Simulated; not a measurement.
# ClRe3, PBE: a self-consistent calculation at fixed positions

Program: an electronic-structure code (development build), plane waves with its own PAW datasets. The system is an isolated atom, molecule or cluster in a periodic box.

## Input

Lengths are in Å, energies in eV and positions fractional. Keys for the starting density, mixing and convergence are left out.

```yaml
crystal:
  lattice:
    - [12.717781, 0.0, 0.0]
    - [0.0, 12.717781, 0.0]
    - [0.0, 0.0, 12.717781]
  atoms:
    - { symbol: Cl, position: [0.5, 0.5, 0.5] }
    - { symbol: Re, position: [0.508160022, 0.508160022, 0.304159462] }
    - { symbol: Re, position: [0.508160022, 0.304159462, 0.508160022] }
    - { symbol: Re, position: [0.304159462, 0.508160022, 0.508160022] }
kpoints:
  mp_grid: { grid: [1, 1, 1], shift: [0.0, 0.0, 0.0] }
magnetization:
  spin_polarized: false
scf:
  occupations: { method: cold, width: 0.0974 }
  lower_state_search: "off"
hamiltonian:
  pseudopotentials: { kind: paw }
  xc: pbe
basis:
  ecutwfc: 420
```

## Result

- Free energy: -33657.4928 eV per cell, -8414.3732 eV per atom (its zero depends on the PAW datasets)
- Energy extrapolated to zero smearing: -33657.4697 eV per cell
- Valence electrons: 52
- k-points at the start of the run: 1
- Spin: not polarised

Electrons near each atom are the smooth valence density's integral over a sphere (radii in Å: Cl 1.28, Re 1.40). The spheres may overlap, only waves up to 11 Å⁻¹ are summed, and the values aren't ionic charges.

| Atom | Electrons |
|---|---|
| Cl 1 | 6.20 |
| Re 2 | 13.01 |
| Re 3 | 13.01 |
| Re 4 | 13.01 |

Long-wave Fourier components of the smooth valence density, as its integral over the cell times exp(-iG·r), in electrons:

| h k l | d, Å | Re | Im |
|---|---|---|---|
| 0 0 1 | 12.718 | -40.3 | -12.2 |
| 0 1 0 | 12.718 | -40.3 | -12.2 |
| 1 0 0 | 12.718 | -40.3 | -12.2 |
| 0 1 1 | 8.993 | 30.8 | 24.2 |
| 0 1 -1 | 8.993 | 28.4 | 0.00 |
| 1 0 1 | 8.993 | 30.8 | 24.2 |
| 1 0 -1 | 8.993 | 28.4 | 0.00 |
| 1 1 0 | 8.993 | 30.8 | 24.2 |
| 1 -1 0 | 8.993 | 28.4 | 0.00 |
| 1 1 1 | 7.343 | -23.3 | -35.9 |
| 1 1 -1 | 7.343 | -18.5 | -12.1 |
| 1 -1 1 | 7.343 | -18.5 | -12.1 |
| 1 -1 -1 | 7.343 | -18.5 | 12.1 |
| 0 0 2 | 6.359 | 21.3 | 5.75 |

This state isn't known to be the ground state.
